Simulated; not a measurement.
# OSe, PBE: a self-consistent calculation at fixed positions

Program: an electronic-structure code (development build), plane waves with its own PAW datasets. The system is an isolated atom, molecule or cluster in a periodic box.

## Input

Lengths are in Å, energies in eV and positions fractional. Keys for the starting density, mixing and convergence are left out.

```yaml
crystal:
  lattice:
    - [6.835809, 0.0, 0.0]
    - [0.0, 11.594567, 0.0]
    - [0.0, 0.0, 8.849752]
  atoms:
    - { symbol: O, position: [0.626697, 0.891878, 0.300584] }
    - { symbol: Se, position: [0.699128, 0.051652, 0.369307] }
kpoints:
  mp_grid: { grid: [1, 1, 1], shift: [0.0, 0.0, 0.0] }
magnetization:
  spin_polarized: false
scf:
  occupations: { method: fermi_dirac }
  lower_state_search: "off"
hamiltonian:
  pseudopotentials: { kind: paw }
  xc: pbe
basis:
  ecutwfc: 420
```

## Result

- Free energy: -6031.8038 eV per cell, -3015.9019 eV per atom (its zero depends on the PAW datasets)
- Energy extrapolated to zero smearing: -6031.6652 eV per cell
- Valence electrons: 22
- k-points at the start of the run: 1
- Spin: not polarised

Electrons near each atom are the smooth valence density's integral over a sphere (radii in Å: O 0.95, Se 1.40). The spheres may overlap, only waves up to 11 Å⁻¹ are summed, and the values aren't ionic charges.

| Atom | Electrons |
|---|---|
| O 1 | 5.25 |
| Se 2 | 14.58 |

Long-wave Fourier components of the smooth valence density, as its integral over the cell times exp(-iG·r), in electrons:

| h k l | d, Å | Re | Im |
|---|---|---|---|
| 0 1 0 | 11.595 | 19.2 | -1.04 |
| 0 0 1 | 8.850 | -12.0 | -16.6 |
| 0 1 1 | 7.035 | -10.7 | -12.4 |
| 0 1 -1 | 7.035 | -10.9 | 16.3 |
| 1 0 0 | 6.836 | -8.58 | 17.8 |
| 1 1 0 | 5.889 | -5.55 | 14.7 |
| 1 -1 0 | 5.889 | -8.95 | 16.8 |
| 0 2 0 | 5.797 | 12.4 | -2.97 |
| 1 0 1 | 5.410 | 17.4 | -3.28 |
| 1 0 -1 | 5.410 | -9.13 | -16.9 |
| 1 1 1 | 4.902 | 12.1 | -4.28 |
| 1 1 -1 | 4.902 | -8.75 | -14.3 |
| 1 -1 1 | 4.902 | 18.5 | -2.59 |
| 1 -1 -1 | 4.902 | -7.29 | -15.3 |

This state isn't known to be the ground state.
